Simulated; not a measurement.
# Sn4Ga2Nb10, PBEsol: a self-consistent calculation at fixed positions

Program: an electronic-structure code (development build), plane waves with its own PAW datasets. The cell is a slab in vacuum. It was generated, and needn't be a real material.

## Input

Lengths are in Å, energies in eV and positions fractional. Keys for the starting density, mixing and convergence are left out.

```yaml
crystal:
  lattice:
    - [8.324788, 0.0, 0.0]
    - [1.929289, -5.180018, 0.0]
    - [0.0, 0.0, 17.087394]
  atoms:
    - { symbol: Sn, position: [0.482226, 0.668427, 0.015852] }
    - { symbol: Sn, position: [0.210356, 0.723555, 0.320919] }
    - { symbol: Sn, position: [0.534629, 0.107943, 0.174898] }
    - { symbol: Sn, position: [0.819911, 0.424118, 0.330657] }
    - { symbol: Ga, position: [0.001734, 0.138344, 0.098119] }
    - { symbol: Ga, position: [0.987466, 0.609223, 0.098542] }
    - { symbol: Nb, position: [0.485467, 0.384877, 0.315663] }
    - { symbol: Nb, position: [0.487619, 0.830909, 0.31276] }
    - { symbol: Nb, position: [0.831554, 0.948284, 0.221297] }
    - { symbol: Nb, position: [0.698306, 0.996586, 0.042159] }
    - { symbol: Nb, position: [0.155393, 0.284497, 0.410717] }
    - { symbol: Nb, position: [0.307103, 0.704354, 0.156562] }
    - { symbol: Nb, position: [0.26512, 0.257114, 0.051103] }
    - { symbol: Nb, position: [0.807119, 0.960654, 0.402947] }
    - { symbol: Nb, position: [0.713418, 0.494227, 0.17578] }
    - { symbol: Nb, position: [0.170156, 0.274558, 0.219297] }
kpoints:
  mp_grid: { grid: [3, 4, 1], shift: [0.0, 0.0, 0.0] }
magnetization:
  spin_polarized: false
scf:
  occupations: { method: fermi_dirac }
  lower_state_search: "off"
hamiltonian:
  pseudopotentials: { kind: paw }
  xc: pbesol
basis:
  ecutwfc: 420
```

## Result

- Free energy: -76223.7671 eV per cell, -4763.9854 eV per atom (its zero depends on the PAW datasets)
- Energy extrapolated to zero smearing: -76223.4088 eV per cell
- Valence electrons: 212
- k-points at the start of the run: 7
- Spin: not polarised

Electrons near each atom are the smooth valence density's integral over a sphere (radii in Å: Sn 1.40, Ga 1.40, Nb 1.40). The spheres may overlap, only waves up to 11 Å⁻¹ are summed, and the values aren't ionic charges.

| Atom | Electrons |
|---|---|
| Sn 1 | 12.23 |
| Sn 2 | 12.60 |
| Sn 3 | 12.74 |
| Sn 4 | 12.42 |
| Ga 5 | 12.18 |
| Ga 6 | 12.26 |
| Nb 7 | 11.60 |
| Nb 8 | 11.44 |
| Nb 9 | 11.27 |
| Nb 10 | 11.10 |
| Nb 11 | 10.96 |
| Nb 12 | 11.13 |
| Nb 13 | 11.17 |
| Nb 14 | 10.99 |
| Nb 15 | 11.19 |
| Nb 16 | 11.10 |

Long-wave Fourier components of the smooth valence density, as its integral over the cell times exp(-iG·r), in electrons:

| h k l | d, Å | Re | Im |
|---|---|---|---|
| 0 0 1 | 17.087 | 38.9 | -144 |
| 0 0 2 | 8.544 | -23.2 | -18.5 |
| 1 0 0 | 7.801 | -5.27 | 0.46 |
| 1 0 1 | 7.097 | -6.43 | 0.88 |
| 1 0 -1 | 7.097 | -8.95 | -3.23 |
| 1 0 2 | 5.761 | 6.31 | -8.56 |
| 1 0 -2 | 5.761 | 6.50 | 3.92 |
| 0 0 3 | 5.696 | 21.7 | -32.4 |
| 1 1 0 | 5.240 | -5.46 | 1.90 |
| 0 1 0 | 5.180 | -0.67 | -5.13 |
| 1 1 1 | 5.009 | -2.69 | -1.38 |
| 1 1 -1 | 5.009 | -6.66 | -1.03 |
| 0 1 1 | 4.957 | -1.91 | 6.11 |
| 0 1 -1 | 4.957 | 7.05 | 0.22 |

This state isn't known to be the ground state.
